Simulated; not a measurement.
# Lu2B2Al, revPBE: a self-consistent calculation at fixed positions

Program: an electronic-structure code (development build), plane waves with its own PAW datasets. The cell is a known structure type with other elements put in, at an estimated volume. It was generated, and needn't be a real material.

## Input

Lengths are in Å, energies in eV and positions fractional. Keys for the starting density, mixing and convergence are left out.

```yaml
crystal:
  lattice:
    - [0.0, 0.0, 3.712543]
    - [3.904619, -2.626896, 1.856272]
    - [3.904619, 2.626896, -1.856272]
  atoms:
    - { symbol: Lu, position: [0.5, 0.71113, 0.71113] }
    - { symbol: Lu, position: [0.5, 0.28887, 0.28887] }
    - { symbol: B, position: [0.7893, 0.7107, 0.2893] }
    - { symbol: B, position: [0.2107, 0.2893, 0.7107] }
    - { symbol: Al, position: [0.0, 0.0, 0.0] }
kpoints:
  mp_grid: { grid: [6, 4, 4], shift: [0.0, 0.0, 0.0] }
magnetization:
  spin_polarized: false
scf:
  occupations: { method: fermi_dirac }
  lower_state_search: "off"
hamiltonian:
  pseudopotentials: { kind: paw }
  xc: revpbe
basis:
  ecutwfc: 420
```

## Result

- Free energy: -30336.4435 eV per cell, -6067.2887 eV per atom (its zero depends on the PAW datasets)
- Energy extrapolated to zero smearing: -30336.3965 eV per cell
- Valence electrons: 59
- k-points at the start of the run: 34
- Spin: not polarised

Electrons near each atom are the smooth valence density's integral over a sphere (radii in Å: Lu 1.40, B 1.15, Al 1.40). The spheres may overlap, only waves up to 11 Å⁻¹ are summed, and the values aren't ionic charges.

| Atom | Electrons |
|---|---|
| Lu 1 | 23.04 |
| Lu 2 | 23.04 |
| B 3 | 2.64 |
| B 4 | 2.64 |
| Al 5 | 2.36 |

Long-wave Fourier components of the smooth valence density, as its integral over the cell times exp(-iG·r), in electrons:

| h k l | d, Å | Re | Im |
|---|---|---|---|
| 0 0 1 | 4.359 | -9.48 | 0.00 |
| 0 1 0 | 4.359 | -9.48 | 0.00 |
| 0 1 1 | 3.905 | -29.7 | 0.00 |
| 1 0 -1 | 3.353 | 6.31 | 0.00 |
| 1 1 0 | 3.353 | 6.31 | 0.00 |
| 1 0 0 | 3.032 | -33.3 | 0.00 |
| 1 1 -1 | 3.032 | -33.3 | 0.00 |
| 0 1 -1 | 2.627 | 29.7 | 0.00 |
| 1 1 1 | 2.395 | 26.5 | 0.00 |
| 1 -1 -1 | 2.395 | 26.5 | 0.00 |
| 1 0 -2 | 2.395 | 26.5 | 0.00 |
| 1 2 0 | 2.395 | 26.5 | 0.00 |
| 0 1 2 | 2.333 | 19.0 | 0.00 |
| 0 2 1 | 2.333 | 19.0 | 0.00 |

This state isn't known to be the ground state.
